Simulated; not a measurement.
# Ca2Y2N4, PBE: a self-consistent calculation at fixed positions

Program: an electronic-structure code (development build), plane waves with its own PAW datasets. The cell is a known structure type with other elements put in, then strained and with its atoms displaced. It was generated, and needn't be a real material.

## Input

Lengths are in Å, energies in eV and positions fractional. Keys for the starting density, mixing and convergence are left out.

```yaml
crystal:
  lattice:
    - [4.266733, -0.016583, -0.014538]
    - [-0.015223, 3.918947, -0.045146]
    - [-0.027858, -0.094235, 8.204166]
  atoms:
    - { symbol: Ca, position: [0.066586, 0.983787, 0.858917] }
    - { symbol: Ca, position: [0.599803, 0.494926, 0.13867] }
    - { symbol: "Y", position: [0.062527, 0.040372, 0.396282] }
    - { symbol: "Y", position: [0.567148, 0.469729, 0.592854] }
    - { symbol: "N", position: [0.561372, 0.995863, 0.473401] }
    - { symbol: "N", position: [0.095121, 0.509891, 0.529712] }
    - { symbol: "N", position: [0.124399, 0.974286, 0.161035] }
    - { symbol: "N", position: [0.620472, 0.464545, 0.836985] }
kpoints:
  mp_grid: { grid: [4, 5, 3], shift: [0.5, 0.5, 0.0] }
magnetization:
  spin_polarized: false
scf:
  occupations: { method: methfessel_paxton, width: 0.0102 }
  lower_state_search: "off"
hamiltonian:
  pseudopotentials: { kind: paw }
  xc: pbe
basis:
  ecutwfc: 420
```

## Result

- Free energy: -12870.8090 eV per cell, -1608.8511 eV per atom (its zero depends on the PAW datasets)
- Energy extrapolated to zero smearing: -12870.8090 eV per cell
- Valence electrons: 62
- k-points at the start of the run: 30
- Spin: not polarised

Electrons near each atom are the smooth valence density's integral over a sphere (radii in Å: Ca 1.40, Y 1.40, N 1.02). The spheres may overlap, only waves up to 11 Å⁻¹ are summed, and the values aren't ionic charges.

| Atom | Electrons |
|---|---|
| Ca 1 | 8.36 |
| Ca 2 | 8.37 |
| Y 3 | 9.69 |
| Y 4 | 9.74 |
| N 5 | 4.87 |
| N 6 | 4.86 |
| N 7 | 4.74 |
| N 8 | 4.71 |

Long-wave Fourier components of the smooth valence density, as its integral over the cell times exp(-iG·r), in electrons:

| h k l | d, Å | Re | Im |
|---|---|---|---|
| 0 0 1 | 8.202 | -8.84 | -0.32 |
| 1 0 0 | 4.267 | 0.30 | 0.59 |
| 0 0 2 | 4.101 | 6.37 | 0.07 |
| 0 1 0 | 3.918 | -0.09 | -2.44 |
| 1 0 -1 | 3.796 | 3.27 | 3.38 |
| 1 0 1 | 3.774 | -1.31 | -0.92 |
| 0 1 -1 | 3.568 | -0.07 | 7.70 |
| 0 1 1 | 3.504 | 0.59 | -3.41 |
| 1 0 -2 | 2.967 | -5.08 | -12.4 |
| 1 0 2 | 2.946 | 2.74 | 11.5 |
| 1 -1 0 | 2.897 | 16.2 | -12.2 |
| 1 1 0 | 2.875 | 18.5 | -9.37 |
| 0 1 -2 | 2.866 | -1.56 | -16.9 |
| 0 1 2 | 2.801 | 0.09 | 15.6 |

This state isn't known to be the ground state.
